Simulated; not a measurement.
# Mg3Tl3Lu3, PBE: a self-consistent calculation at fixed positions

Program: an electronic-structure code (development build), plane waves with its own PAW datasets. The cell is a known structure type with other elements put in, at an estimated volume. It was generated, and needn't be a real material.

## Input

Lengths are in Å, energies in eV and positions fractional. Keys for the starting density, mixing and convergence are left out.

```yaml
crystal:
  lattice:
    - [3.752763, 6.499974, 0.0]
    - [-3.752763, 6.499974, 0.0]
    - [0.0, 0.0, 4.59339]
  atoms:
    - { symbol: Mg, position: [0.7561, 0.2439, 0.5] }
    - { symbol: Mg, position: [0.2439, 0.0, 0.5] }
    - { symbol: Mg, position: [0.0, 0.7561, 0.5] }
    - { symbol: Tl, position: [0.0, 0.0, 0.0] }
    - { symbol: Tl, position: [0.6667, 0.6666, 0.5] }
    - { symbol: Tl, position: [0.3333, 0.3334, 0.5] }
    - { symbol: Lu, position: [0.42431, 0.57569, 0.0] }
    - { symbol: Lu, position: [0.57569, 0.0, 0.0] }
    - { symbol: Lu, position: [0.0, 0.42431, 0.0] }
kpoints:
  mp_grid: { grid: [3, 3, 4], shift: [0.0, 0.0, 0.0] }
magnetization:
  spin_polarized: false
scf:
  occupations: { method: fermi_dirac }
  lower_state_search: "off"
hamiltonian:
  pseudopotentials: { kind: paw }
  xc: pbe
basis:
  ecutwfc: 420
```

## Result

- Free energy: -84303.2984 eV per cell, -9367.0332 eV per atom (its zero depends on the PAW datasets)
- Energy extrapolated to zero smearing: -84303.2489 eV per cell
- Valence electrons: 144
- k-points at the start of the run: 12
- Spin: not polarised

Electrons near each atom are the smooth valence density's integral over a sphere (radii in Å: Mg 1.40, Tl 1.40, Lu 1.40). The spheres may overlap, only waves up to 11 Å⁻¹ are summed, and the values aren't ionic charges.

| Atom | Electrons |
|---|---|
| Mg 1 | 8.97 |
| Mg 2 | 8.97 |
| Mg 3 | 8.97 |
| Tl 4 | 11.51 |
| Tl 5 | 11.53 |
| Tl 6 | 11.53 |
| Lu 7 | 22.74 |
| Lu 8 | 22.74 |
| Lu 9 | 22.74 |

Long-wave Fourier components of the smooth valence density, as its integral over the cell times exp(-iG·r), in electrons:

| h k l | d, Å | Re | Im |
|---|---|---|---|
| 0 1 0 | 6.500 | -7.89 | 0.00 |
| 1 1 0 | 6.500 | -7.88 | 0.00 |
| 1 0 0 | 6.500 | -7.88 | 0.00 |
| 0 0 1 | 4.593 | 27.3 | 0.00 |
| 1 2 0 | 3.753 | -4.42 | 18.2 |
| 1 -1 0 | 3.753 | -4.42 | 18.2 |
| 2 1 0 | 3.753 | -4.42 | -18.2 |
| 0 1 1 | 3.751 | -6.18 | 0.00 |
| 0 1 -1 | 3.751 | -6.18 | 0.00 |
| 1 0 1 | 3.751 | -6.19 | 0.00 |
| 1 0 -1 | 3.751 | -6.19 | 0.00 |
| 1 1 1 | 3.751 | -6.19 | 0.00 |
| 1 1 -1 | 3.751 | -6.19 | 0.00 |
| 0 2 0 | 3.250 | 31.3 | 0.00 |

This state isn't known to be the ground state.
